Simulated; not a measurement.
# I6B2, PBE: a self-consistent calculation at fixed positions

Program: an electronic-structure code (development build), plane waves with its own PAW datasets. The cell is a known structure type with other elements put in, then strained and with its atoms displaced. It was generated, and needn't be a real material.

## Input

Lengths are in Å, energies in eV and positions fractional. Keys for the starting density, mixing and convergence are left out.

```yaml
crystal:
  lattice:
    - [7.083623, -0.052179, 0.113381]
    - [-3.586999, 6.04256, -0.044449]
    - [0.121487, 0.015146, 7.655649]
  atoms:
    - { symbol: I, position: [0.349742, 0.981413, 0.269427] }
    - { symbol: I, position: [0.338152, 0.334024, 0.780027] }
    - { symbol: I, position: [0.964989, 0.28706, 0.24447] }
    - { symbol: I, position: [0.709042, 0.022912, 0.721438] }
    - { symbol: I, position: [0.662941, 0.676562, 0.2371] }
    - { symbol: I, position: [0.030925, 0.686301, 0.748914] }
    - { symbol: B, position: [0.333337, 0.671679, 0.266317] }
    - { symbol: B, position: [0.673433, 0.33364, 0.74362] }
kpoints:
  mp_grid: { grid: [3, 3, 3], shift: [0.5, 0.5, 0.0] }
magnetization:
  spin_polarized: false
scf:
  occupations: { method: fermi_dirac }
  lower_state_search: "off"
hamiltonian:
  pseudopotentials: { kind: paw }
  xc: pbe
basis:
  ecutwfc: 420
```

## Result

- Free energy: -45387.1328 eV per cell, -5673.3916 eV per atom (its zero depends on the PAW datasets)
- Energy extrapolated to zero smearing: -45387.1327 eV per cell
- Valence electrons: 108
- k-points at the start of the run: 14
- Spin: not polarised

Electrons near each atom are the smooth valence density's integral over a sphere (radii in Å: I 1.40, B 1.15). The spheres may overlap, only waves up to 11 Å⁻¹ are summed, and the values aren't ionic charges.

| Atom | Electrons |
|---|---|
| I 1 | 15.11 |
| I 2 | 15.00 |
| I 3 | 14.98 |
| I 4 | 15.03 |
| I 5 | 15.03 |
| I 6 | 15.00 |
| B 7 | 2.37 |
| B 8 | 2.21 |

Long-wave Fourier components of the smooth valence density, as its integral over the cell times exp(-iG·r), in electrons:

| h k l | d, Å | Re | Im |
|---|---|---|---|
| 0 0 1 | 7.653 | -0.42 | -0.35 |
| 1 -1 0 | 6.143 | -3.51 | 4.73 |
| 1 0 0 | 6.063 | -1.09 | 2.79 |
| 0 1 0 | 6.016 | 3.70 | -0.68 |
| 1 -1 1 | 4.851 | 12.0 | 1.46 |
| 1 0 1 | 4.822 | 1.26 | 2.62 |
| 0 1 1 | 4.740 | -0.86 | -4.69 |
| 1 -1 -1 | 4.732 | -0.55 | -2.64 |
| 0 1 -1 | 4.720 | -10.5 | 1.32 |
| 1 0 -1 | 4.685 | -0.99 | -6.53 |
| 0 0 2 | 3.826 | -73.2 | 0.39 |
| 2 -1 0 | 3.540 | -36.7 | 4.56 |
| 1 -2 0 | 3.512 | -36.3 | 4.13 |
| 1 1 0 | 3.467 | -17.6 | 1.30 |

This state isn't known to be the ground state.
